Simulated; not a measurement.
# BrH3Ba2, PBE with spin-orbit coupling: a self-consistent calculation at fixed positions

Program: an electronic-structure code (development build), plane waves with its own PAW datasets. The cell is strained, with displaced atoms. It was generated, and needn't be a real material.

## Input

Lengths are in Å, energies in eV and positions fractional. Keys for the starting density, mixing and convergence are left out.

```yaml
crystal:
  lattice:
    - [2.17137, 3.805245, 0.002222]
    - [-2.22086, 3.833818, -0.003053]
    - [0.008945, -0.000814, 7.512102]
  atoms:
    - { symbol: Br, position: [0.994427, 0.005926, 0.505293] }
    - { symbol: H, position: [0.306293, 0.346645, 0.134918] }
    - { symbol: H, position: [0.672886, 0.661337, 0.846857] }
    - { symbol: H, position: [0.977294, 0.012259, 0.998493] }
    - { symbol: Ba, position: [0.335915, 0.330206, 0.802411] }
    - { symbol: Ba, position: [0.65422, 0.655265, 0.186462] }
kpoints:
  mp_grid: { grid: [5, 5, 3], shift: [0.0, 0.5, 0.5] }
magnetization:
  noncollinear: true
  spin_orbit: true
scf:
  occupations: { method: fermi_dirac, width: 0.0107 }
hamiltonian:
  pseudopotentials: { kind: paw_fr }
  xc: pbe
basis:
  ecutwfc: 420
```

## Result

- Free energy: -14745.6166 eV per cell, -2457.6028 eV per atom (its zero depends on the PAW datasets)
- Energy extrapolated to zero smearing: -14745.6166 eV per cell
- Valence electrons: 30
- k-points at the start of the run: 38
- Spin: spinor wavefunctions, with every site's spin moment under 0.01 μB

Electrons near each atom are the smooth valence density's integral over a sphere (radii in Å: Br 1.40, H 0.66, Ba 1.40). The spheres may overlap, only waves up to 11 Å⁻¹ are summed, and the values aren't ionic charges.

| Atom | Electrons |
|---|---|
| Br 1 | 6.11 |
| H 2 | 0.67 |
| H 3 | 0.66 |
| H 4 | 0.61 |
| Ba 5 | 7.38 |
| Ba 6 | 7.37 |

Long-wave Fourier components of the smooth valence density, as the integral over the cell of the density times exp(-iG·r), in electrons:

| h k l | d, Å | Re | Im |
|---|---|---|---|
| 0 0 1 | 7.512 | 2.00 | 0.51 |
| 0 1 0 | 3.829 | -1.15 | -0.44 |
| 1 1 0 | 3.819 | -0.26 | -0.32 |
| 1 0 0 | 3.786 | -1.05 | 0.06 |
| 0 0 2 | 3.756 | -2.71 | -0.82 |
| 0 1 -1 | 3.414 | -10.5 | -0.19 |
| 0 1 1 | 3.408 | 0.68 | 0.55 |
| 1 1 -1 | 3.405 | 1.32 | 0.22 |
| 1 1 1 | 3.404 | -10.5 | -0.69 |
| 1 0 1 | 3.384 | 0.57 | 0.24 |
| 1 0 -1 | 3.378 | -9.98 | -0.08 |
| 0 1 -2 | 2.684 | 3.47 | -0.17 |
| 0 1 2 | 2.678 | 7.13 | 0.23 |
| 1 1 -2 | 2.678 | 6.97 | 0.28 |

This state isn't known to be the ground state.
